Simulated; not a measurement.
# B, r2SCAN: a self-consistent calculation at fixed positions

Program: an electronic-structure code (development build), plane waves with its own PAW datasets. The system is an isolated atom, molecule or cluster in a periodic box.

## Input

Lengths are in Å, energies in eV and positions fractional. Keys for the starting density, mixing and convergence are left out.

```yaml
crystal:
  lattice:
    - [10.651247, 0.0, 0.0]
    - [0.0, 10.94219, 0.0]
    - [0.0, 0.0, 10.639718]
  atoms:
    - { symbol: B, position: [0.5, 0.5, 0.5], spin: 1.0 }
kpoints:
  mp_grid: { grid: [1, 1, 1], shift: [0.0, 0.0, 0.0] }
magnetization:
  spin_polarized: true
scf:
  occupations: { method: fermi_dirac }
hamiltonian:
  pseudopotentials: { kind: paw }
  xc: r2scan
basis:
  ecutwfc: 500
```

## Result

- Free energy: -150.3634 eV per cell, -150.3634 eV per atom (its zero depends on the PAW datasets)
- Energy extrapolated to zero smearing: -150.3621 eV per cell
- Valence electrons: 3
- k-points at the start of the run: 1 (the crystal's symmetry wasn't imposed)
- Spin: collinear
- Total spin moment of the cell: about 1.0 μB

Electrons near each atom are the smooth valence density's integral over a sphere (radii in Å: B 1.15). The spheres may overlap, only waves up to 11 Å⁻¹ are summed, and the values aren't ionic charges. The spin moments are the program's own, from other spheres that don't overlap.

| Atom | Electrons | Spin moment, μB |
|---|---|---|
| B 1 | 1.89 | 1.00 |

Long-wave Fourier components of the smooth valence density, as its integral over the cell times exp(-iG·r), in electrons:

| h k l | d, Å | Re | Im |
|---|---|---|---|
| 0 1 0 | 10.942 | -2.76 | 0.00 |
| 1 0 0 | 10.651 | -2.74 | 0.00 |
| 0 0 1 | 10.640 | -2.80 | 0.00 |
| 1 1 0 | 7.632 | 2.43 | 0.00 |
| 1 -1 0 | 7.632 | 2.62 | 0.00 |
| 0 1 1 | 7.628 | 2.58 | 0.00 |
| 0 1 -1 | 7.628 | 2.58 | 0.00 |
| 1 0 1 | 7.527 | 2.56 | 0.00 |
| 1 0 -1 | 7.527 | 2.56 | 0.00 |
| 1 1 1 | 6.202 | -2.28 | 0.00 |
| 1 1 -1 | 6.202 | -2.28 | 0.00 |
| 1 -1 1 | 6.202 | -2.45 | 0.00 |
| 1 -1 -1 | 6.202 | -2.45 | 0.00 |
| 0 2 0 | 5.471 | 2.17 | 0.00 |

This state isn't known to be the ground state.
